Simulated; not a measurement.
# N4H8MnCl2, r2SCAN: a self-consistent calculation at fixed positions

Program: an electronic-structure code (development build), plane waves with its own PAW datasets. The cell is disordered. It was generated, and needn't be a real material.

## Input

Lengths are in Å, energies in eV and positions fractional. Keys for the starting density, mixing and convergence are left out.

```yaml
crystal:
  lattice:
    - [5.605871, 0.03904, 0.659024]
    - [-0.225536, 5.917995, 0.605703]
    - [0.88536, -0.859994, 5.143502]
  atoms:
    - { symbol: "N", position: [0.569319, 0.050936, 0.716738] }
    - { symbol: "N", position: [0.997743, 0.345401, 0.441694] }
    - { symbol: "N", position: [0.321254, 0.728989, 0.753049] }
    - { symbol: "N", position: [0.696148, 0.134788, 0.163048] }
    - { symbol: H, position: [0.339254, 0.463208, 0.400871] }
    - { symbol: H, position: [0.012964, 0.640805, 0.239019] }
    - { symbol: H, position: [0.171964, 0.019573, 0.721868] }
    - { symbol: H, position: [0.893848, 0.93976, 0.729017] }
    - { symbol: Mn, position: [0.727798, 0.573652, 0.938416] }
    - { symbol: Cl, position: [0.222103, 0.337707, 0.944586] }
    - { symbol: Cl, position: [0.302952, 0.886582, 0.301342] }
    - { symbol: H, position: [0.035842, 0.015573, 0.09897] }
    - { symbol: H, position: [0.897518, 0.023061, 0.437995] }
    - { symbol: H, position: [0.589166, 0.588354, 0.447548] }
    - { symbol: H, position: [0.630082, 0.323848, 0.502039] }
kpoints:
  mp_grid: { grid: [4, 3, 4], shift: [0.0, 0.5, 0.5] }
magnetization:
  spin_polarized: false
scf:
  occupations: { method: fermi_dirac }
  lower_state_search: "off"
hamiltonian:
  pseudopotentials: { kind: paw }
  xc: r2scan
basis:
  ecutwfc: 500
```

## Result

- Free energy: -7701.2318 eV per cell, -513.4155 eV per atom (its zero depends on the PAW datasets)
- Energy extrapolated to zero smearing: -7701.0468 eV per cell
- Valence electrons: 57
- k-points at the start of the run: 24
- Spin: not polarised

Electrons near each atom are the smooth valence density's integral over a sphere (radii in Å: N 1.02, H 0.66, Mn 1.40, Cl 1.28). The spheres may overlap, only waves up to 11 Å⁻¹ are summed, and the values aren't ionic charges.

| Atom | Electrons |
|---|---|
| N 1 | 4.11 |
| N 2 | 4.17 |
| N 3 | 4.14 |
| N 4 | 4.13 |
| H 5 | 0.40 |
| H 6 | 0.41 |
| H 7 | 0.40 |
| H 8 | 0.45 |
| Mn 9 | 13.48 |
| Cl 10 | 6.01 |
| Cl 11 | 6.01 |
| H 12 | 0.39 |
| H 13 | 0.39 |
| H 14 | 0.44 |
| H 15 | 0.39 |

Long-wave Fourier components of the smooth valence density, as its integral over the cell times exp(-iG·r), in electrons:

| h k l | d, Å | Re | Im |
|---|---|---|---|
| 0 1 0 | 5.939 | -5.60 | 0.84 |
| 1 0 0 | 5.421 | -3.98 | 4.47 |
| 0 0 1 | 5.069 | 10.1 | 4.04 |
| 1 0 1 | 4.356 | -4.81 | 4.23 |
| 1 1 0 | 4.005 | -3.09 | -11.3 |
| 1 -1 0 | 4.003 | -4.27 | -2.28 |
| 0 1 -1 | 3.989 | -5.59 | 7.17 |
| 0 1 1 | 3.735 | -12.8 | -2.17 |
| 1 -1 1 | 3.611 | 10.7 | -3.18 |
| 1 1 1 | 3.421 | -4.15 | -7.44 |
| 1 0 -1 | 3.276 | -0.71 | 12.0 |
| 0 2 0 | 2.970 | 5.28 | -5.02 |
| 1 1 -1 | 2.922 | -5.38 | -0.61 |
| 1 -1 -1 | 2.817 | 7.44 | -10.4 |

This state isn't known to be the ground state.
